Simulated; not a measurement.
# Co2Sb2S2, r2SCAN: a self-consistent calculation at fixed positions

Program: an electronic-structure code (development build), plane waves with its own PAW datasets. The cell is a slab in vacuum. It was generated, and needn't be a real material.

## Input

Lengths are in Å, energies in eV and positions fractional. Keys for the starting density, mixing and convergence are left out.

```yaml
crystal:
  lattice:
    - [3.720874, 0.0, 0.0]
    - [0.443049, -5.664875, 0.0]
    - [0.0, 0.0, 16.32441]
  atoms:
    - { symbol: Co, position: [0.962043, 0.964943, 0.177522] }
    - { symbol: Co, position: [0.50073, 0.479011, 0.026473] }
    - { symbol: Sb, position: [0.977637, 0.431039, 0.132493] }
    - { symbol: Sb, position: [0.520252, 0.880226, 0.095901] }
    - { symbol: S, position: [0.965849, 0.676844, 0.222966] }
    - { symbol: S, position: [0.447932, 0.14955, 0.25175] }
kpoints:
  mp_grid: { grid: [5, 3, 1], shift: [0.0, 0.0, 0.0] }
magnetization:
  spin_polarized: false
scf:
  occupations: { method: methfessel_paxton, width: 0.0866 }
  lower_state_search: "off"
hamiltonian:
  pseudopotentials: { kind: paw }
  xc: r2scan
basis:
  ecutwfc: 500
```

## Result

- Free energy: -25066.3730 eV per cell, -4177.7288 eV per atom (its zero depends on the PAW datasets)
- Energy extrapolated to zero smearing: -25066.3728 eV per cell
- Valence electrons: 76
- k-points at the start of the run: 8
- Spin: not polarised

Electrons near each atom are the smooth valence density's integral over a sphere (radii in Å: Co 1.39, Sb 1.40, S 1.32). The spheres may overlap, only waves up to 11 Å⁻¹ are summed, and the values aren't ionic charges.

| Atom | Electrons |
|---|---|
| Co 1 | 17.91 |
| Co 2 | 16.42 |
| Sb 3 | 13.56 |
| Sb 4 | 13.35 |
| S 5 | 6.38 |
| S 6 | 5.16 |

Long-wave Fourier components of the smooth valence density, as its integral over the cell times exp(-iG·r), in electrons:

| h k l | d, Å | Re | Im |
|---|---|---|---|
| 0 0 1 | 16.324 | 46.7 | -48.7 |
| 0 0 2 | 8.162 | -1.43 | -46.3 |
| 0 1 0 | 5.665 | -1.63 | 5.15 |
| 0 0 3 | 5.441 | -16.4 | -15.2 |
| 0 1 1 | 5.352 | -4.83 | -4.63 |
| 0 1 -1 | 5.352 | -12.7 | 12.2 |
| 0 1 2 | 4.654 | -13.6 | -3.90 |
| 0 1 -2 | 4.654 | -25.2 | 2.71 |
| 0 0 4 | 4.081 | -4.42 | 1.67 |
| 0 1 3 | 3.924 | -16.1 | 4.17 |
| 0 1 -3 | 3.924 | -21.9 | -13.1 |
| 1 0 0 | 3.709 | -0.34 | 5.70 |
| 1 0 1 | 3.617 | -4.22 | -7.68 |
| 1 0 -1 | 3.617 | -12.8 | 15.0 |

This state isn't known to be the ground state.
